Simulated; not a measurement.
# SbS4Na3, PBE: a self-consistent calculation at fixed positions

Program: an electronic-structure code (development build), plane waves with its own PAW datasets. The cell is a known structure type with other elements put in, at an estimated volume. It was generated, and needn't be a real material.

## Input

Lengths are in Å, energies in eV and positions fractional. Keys for the starting density, mixing and convergence are left out.

```yaml
crystal:
  lattice:
    - [-3.684774, 3.684774, 3.684774]
    - [3.684774, -3.684774, 3.684774]
    - [3.684774, 3.684774, -3.684774]
  atoms:
    - { symbol: Sb, position: [0.0, 0.0, 0.0] }
    - { symbol: S, position: [0.3804, 0.3804, 0.3804] }
    - { symbol: S, position: [0.6196, 0.0, 0.0] }
    - { symbol: S, position: [0.0, 0.0, 0.6196] }
    - { symbol: S, position: [0.0, 0.6196, 0.0] }
    - { symbol: Na, position: [0.0, 0.5, 0.5] }
    - { symbol: Na, position: [0.5, 0.0, 0.5] }
    - { symbol: Na, position: [0.5, 0.5, 0.0] }
kpoints:
  mp_grid: { grid: [4, 4, 4], shift: [0.5, 0.5, 0.5] }
magnetization:
  spin_polarized: false
scf:
  occupations: { method: gaussian, width: 0.0697 }
  lower_state_search: "off"
hamiltonian:
  pseudopotentials: { kind: paw }
  xc: pbe
basis:
  ecutwfc: 420
```

## Result

- Free energy: -14558.0293 eV per cell, -1819.7537 eV per atom (its zero depends on the PAW datasets)
- Energy extrapolated to zero smearing: -14558.0293 eV per cell
- Valence electrons: 66
- k-points at the start of the run: 6
- Spin: not polarised

Electrons near each atom are the smooth valence density's integral over a sphere (radii in Å: Sb 1.40, S 1.32, Na 1.40). The spheres may overlap, only waves up to 11 Å⁻¹ are summed, and the values aren't ionic charges.

| Atom | Electrons |
|---|---|
| Sb 1 | 13.14 |
| S 2 | 5.24 |
| S 3 | 5.24 |
| S 4 | 5.24 |
| S 5 | 5.24 |
| Na 6 | 8.17 |
| Na 7 | 8.17 |
| Na 8 | 8.17 |

Long-wave Fourier components of the smooth valence density, as its integral over the cell times exp(-iG·r), in electrons:

| h k l | d, Å | Re | Im |
|---|---|---|---|
| 0 0 1 | 5.211 | 6.70 | 0.00 |
| 0 1 0 | 5.211 | 6.70 | 0.00 |
| 0 1 -1 | 5.211 | 6.70 | 0.00 |
| 1 0 0 | 5.211 | 6.70 | 0.00 |
| 1 0 -1 | 5.211 | 6.70 | 0.00 |
| 1 -1 0 | 5.211 | 6.70 | 0.00 |
| 1 1 -1 | 3.685 | 21.2 | 0.00 |
| 1 -1 1 | 3.685 | 21.2 | 0.00 |
| 1 -1 -1 | 3.685 | 21.2 | 0.00 |
| 0 1 1 | 3.009 | 1.05 | 6.43 |
| 0 1 -2 | 3.009 | 1.05 | 6.43 |
| 0 2 -1 | 3.009 | 1.05 | -6.43 |
| 1 0 1 | 3.009 | 1.05 | 6.43 |
| 1 0 -2 | 3.009 | 1.05 | 6.43 |

This state isn't known to be the ground state.
